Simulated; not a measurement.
# Ba2NiCI6, PBE with spin-orbit coupling: a self-consistent calculation at fixed positions

Program: an electronic-structure code (development build), plane waves with its own PAW datasets. The cell is a known structure type with other elements put in, at an estimated volume. It was generated, and needn't be a real material.

## Input

Lengths are in Å, energies in eV and positions fractional. Keys for the starting density, mixing and convergence are left out.

```yaml
crystal:
  lattice:
    - [0.0, 5.320046, 5.320046]
    - [5.320046, 0.0, 5.320046]
    - [5.320046, 5.320046, 0.0]
  atoms:
    - { symbol: Ba, position: [0.25, 0.25, 0.25] }
    - { symbol: Ba, position: [0.75, 0.75, 0.75] }
    - { symbol: Ni, position: [0.0, 0.0, 0.0] }
    - { symbol: C, position: [0.5, 0.5, 0.5] }
    - { symbol: I, position: [0.7395, 0.2605, 0.2605] }
    - { symbol: I, position: [0.2605, 0.7395, 0.2605] }
    - { symbol: I, position: [0.2605, 0.7395, 0.7395] }
    - { symbol: I, position: [0.7395, 0.2605, 0.7395] }
    - { symbol: I, position: [0.2605, 0.2605, 0.7395] }
    - { symbol: I, position: [0.7395, 0.7395, 0.2605] }
kpoints:
  mp_grid: { grid: [3, 3, 3], shift: [0.0, 0.0, 0.0] }
magnetization:
  noncollinear: true
  spin_orbit: true
scf:
  occupations: { method: gaussian, width: 0.1583 }
hamiltonian:
  pseudopotentials: { kind: paw_fr }
  xc: pbe
basis:
  ecutwfc: 420
```

## Result

- Free energy: -63099.2063 eV per cell, -6309.9206 eV per atom (its zero depends on the PAW datasets)
- Energy extrapolated to zero smearing: -63099.1923 eV per cell
- Valence electrons: 144
- k-points at the start of the run: 4
- Spin: spinor wavefunctions, with every site's spin moment under 0.01 μB

Electrons near each atom are the smooth valence density's integral over a sphere (radii in Å: Ba 1.40, Ni 1.38, C 1.06, I 1.40). The spheres may overlap, only waves up to 11 Å⁻¹ are summed, and the values aren't ionic charges.

| Atom | Electrons |
|---|---|
| Ba 1 | 7.29 |
| Ba 2 | 7.29 |
| Ni 3 | 17.40 |
| C 4 | 3.32 |
| I 5 | 15.12 |
| I 6 | 15.12 |
| I 7 | 15.12 |
| I 8 | 15.12 |
| I 9 | 15.12 |
| I 10 | 15.12 |

Long-wave Fourier components of the smooth valence density, as its integral over the cell times exp(-iG·r), in electrons:

| h k l | d, Å | Re | Im |
|---|---|---|---|
| 0 0 1 | 6.143 | 7.41 | 0.00 |
| 0 1 0 | 6.143 | 7.41 | 0.00 |
| 1 0 0 | 6.143 | 7.41 | 0.00 |
| 1 1 1 | 6.143 | 7.41 | 0.00 |
| 0 1 1 | 5.320 | 35.0 | 0.00 |
| 1 0 1 | 5.320 | 35.0 | 0.00 |
| 1 1 0 | 5.320 | 35.0 | 0.00 |
| 0 1 -1 | 3.762 | 3.58 | 0.00 |
| 1 0 -1 | 3.762 | 3.58 | 0.00 |
| 1 1 2 | 3.762 | 3.58 | 0.00 |
| 1 2 1 | 3.762 | 3.58 | 0.00 |
| 1 -1 0 | 3.762 | 3.58 | 0.00 |
| 2 1 1 | 3.762 | 3.58 | 0.00 |
| 0 1 2 | 3.208 | 13.0 | 0.00 |

This state isn't known to be the ground state.
